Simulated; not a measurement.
# SnTl2As2Se6, a composed functional: a self-consistent calculation at fixed positions

Program: an electronic-structure code (development build), plane waves with its own PAW datasets. The cell is a known structure type with other elements put in, then strained and with its atoms displaced. It was generated, and needn't be a real material.

## Input

Lengths are in Å, energies in eV and positions fractional. Keys for the starting density, mixing and convergence are left out.

```yaml
crystal:
  lattice:
    - [6.868147, 0.032337, -0.017601]
    - [-3.406069, 5.904975, 0.016073]
    - [-0.018876, 0.009006, 7.392346]
  atoms:
    - { symbol: Sn, position: [0.00059, 0.024803, 0.972023] }
    - { symbol: Tl, position: [0.362772, 0.677066, 0.408842] }
    - { symbol: Tl, position: [0.678111, 0.327301, 0.606134] }
    - { symbol: As, position: [0.347381, 0.645171, 0.910973] }
    - { symbol: As, position: [0.619793, 0.297217, 0.059212] }
    - { symbol: Se, position: [0.248756, 0.363452, 0.784914] }
    - { symbol: Se, position: [0.668383, 0.85176, 0.748705] }
    - { symbol: Se, position: [0.114511, 0.793653, 0.75122] }
    - { symbol: Se, position: [0.790767, 0.65081, 0.168641] }
    - { symbol: Se, position: [0.299385, 0.123599, 0.233014] }
    - { symbol: Se, position: [0.89481, 0.209216, 0.2083] }
kpoints:
  mp_grid: { grid: [3, 3, 3], shift: [0.5, 0.0, 0.5] }
magnetization:
  spin_polarized: false
scf:
  occupations: { method: fermi_dirac }
  lower_state_search: "off"
hamiltonian:
  pseudopotentials: { kind: paw }
  xc: { exchange: { pbe: 0.47, slater: 0.53 }, correlation: vwn5 }
basis:
  ecutwfc: 420
```

## Result

- Free energy: -70950.8878 eV per cell, -6450.0807 eV per atom (its zero depends on the PAW datasets)
- Energy extrapolated to zero smearing: -70950.8847 eV per cell
- Valence electrons: 166
- k-points at the start of the run: 14
- Spin: not polarised

Electrons near each atom are the smooth valence density's integral over a sphere (radii in Å: Sn 1.40, Tl 1.40, As 1.40, Se 1.40). The spheres may overlap, only waves up to 11 Å⁻¹ are summed, and the values aren't ionic charges.

| Atom | Electrons |
|---|---|
| Sn 1 | 12.50 |
| Tl 2 | 11.14 |
| Tl 3 | 11.13 |
| As 4 | 14.75 |
| As 5 | 14.20 |
| Se 6 | 15.73 |
| Se 7 | 15.18 |
| Se 8 | 14.99 |
| Se 9 | 15.15 |
| Se 10 | 15.10 |
| Se 11 | 15.07 |

Long-wave Fourier components of the smooth valence density, as its integral over the cell times exp(-iG·r), in electrons:

| h k l | d, Å | Re | Im |
|---|---|---|---|
| 0 0 1 | 7.392 | 34.2 | 7.42 |
| 1 0 0 | 5.965 | -2.75 | -2.58 |
| 0 1 0 | 5.921 | -1.55 | -1.56 |
| 1 -1 0 | 5.917 | 11.6 | 2.60 |
| 1 0 -1 | 4.650 | -7.01 | 5.97 |
| 1 0 1 | 4.635 | 24.7 | -0.70 |
| 1 -1 -1 | 4.632 | 34.0 | -2.96 |
| 0 1 1 | 4.627 | -21.4 | -10.2 |
| 0 1 -1 | 4.616 | 29.1 | -1.98 |
| 1 -1 1 | 4.607 | -3.19 | 0.05 |
| 0 0 2 | 3.696 | -37.1 | -8.79 |
| 1 1 0 | 3.436 | 21.5 | 0.99 |
| 2 -1 0 | 3.434 | 18.4 | -7.63 |
| 1 -2 0 | 3.408 | 20.5 | -4.48 |

This state isn't known to be the ground state.
